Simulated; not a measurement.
# Cd4O4H4I4, r2SCAN: a self-consistent calculation at fixed positions

Program: an electronic-structure code (development build), plane waves with its own PAW datasets. The cell is a known structure type with other elements put in, then strained and with its atoms displaced. It was generated, and needn't be a real material.

## Input

Lengths are in Å, energies in eV and positions fractional. Keys for the starting density, mixing and convergence are left out.

```yaml
crystal:
  lattice:
    - [7.845648, -0.138642, 0.084105]
    - [-0.07461, 4.186318, 0.072562]
    - [0.112568, 0.18047, 10.475406]
  atoms:
    - { symbol: Cd, position: [0.851289, 0.246981, 0.585512] }
    - { symbol: Cd, position: [0.690122, 0.740635, 0.092579] }
    - { symbol: Cd, position: [0.319212, 0.26384, 0.919136] }
    - { symbol: Cd, position: [0.163834, 0.718526, 0.424239] }
    - { symbol: O, position: [0.884231, 0.754246, 0.473422] }
    - { symbol: O, position: [0.640371, 0.222324, 0.976129] }
    - { symbol: O, position: [0.375411, 0.741998, 0.039404] }
    - { symbol: O, position: [0.109492, 0.252001, 0.526359] }
    - { symbol: H, position: [0.738305, 0.761426, 0.417035] }
    - { symbol: H, position: [0.724017, 0.264691, 0.906445] }
    - { symbol: H, position: [0.263658, 0.721823, 0.105063] }
    - { symbol: H, position: [0.239822, 0.259495, 0.594123] }
    - { symbol: I, position: [0.549078, 0.220476, 0.312605] }
    - { symbol: I, position: [0.951026, 0.74287, 0.819435] }
    - { symbol: I, position: [0.038977, 0.268425, 0.189846] }
    - { symbol: I, position: [0.464429, 0.738977, 0.688618] }
kpoints:
  mp_grid: { grid: [3, 4, 2], shift: [0.0, 0.5, 0.0] }
magnetization:
  spin_polarized: false
scf:
  occupations: { method: cold, width: 0.0159 }
  lower_state_search: "off"
hamiltonian:
  pseudopotentials: { kind: paw }
  xc: r2scan
basis:
  ecutwfc: 500
```

## Result

- Free energy: -65522.4923 eV per cell, -4095.1558 eV per atom (its zero depends on the PAW datasets)
- Energy extrapolated to zero smearing: -65522.4923 eV per cell
- Valence electrons: 176
- k-points at the start of the run: 12
- Spin: not polarised

Electrons near each atom are the smooth valence density's integral over a sphere (radii in Å: Cd 1.40, O 0.95, H 0.66, I 1.40). The spheres may overlap, only waves up to 11 Å⁻¹ are summed, and the values aren't ionic charges.

| Atom | Electrons |
|---|---|
| Cd 1 | 18.49 |
| Cd 2 | 18.33 |
| Cd 3 | 18.31 |
| Cd 4 | 18.44 |
| O 5 | 5.57 |
| O 6 | 5.75 |
| O 7 | 5.64 |
| O 8 | 5.63 |
| H 9 | 0.53 |
| H 10 | 1.03 |
| H 11 | 0.78 |
| H 12 | 0.57 |
| I 13 | 15.05 |
| I 14 | 15.07 |
| I 15 | 15.07 |
| I 16 | 15.05 |

Long-wave Fourier components of the smooth valence density, as its integral over the cell times exp(-iG·r), in electrons:

| h k l | d, Å | Re | Im |
|---|---|---|---|
| 0 0 1 | 10.469 | -0.31 | -1.09 |
| 1 0 0 | 7.840 | 6.64 | 2.26 |
| 1 0 1 | 6.344 | -21.5 | 2.09 |
| 1 0 -1 | 6.209 | -25.3 | 0.58 |
| 0 0 2 | 5.234 | 16.4 | -2.06 |
| 1 0 2 | 4.399 | 36.2 | -4.03 |
| 1 0 -2 | 4.309 | -25.8 | -3.11 |
| 0 1 0 | 4.182 | -5.16 | 0.05 |
| 0 1 1 | 3.932 | -9.60 | -0.69 |
| 2 0 0 | 3.920 | 7.22 | 1.83 |
| 0 1 -1 | 3.838 | 8.59 | 0.34 |
| 1 -1 0 | 3.747 | -1.69 | 6.98 |
| 2 0 1 | 3.699 | -53.2 | 4.64 |
| 2 0 -1 | 3.645 | 33.3 | 0.14 |

This state isn't known to be the ground state.
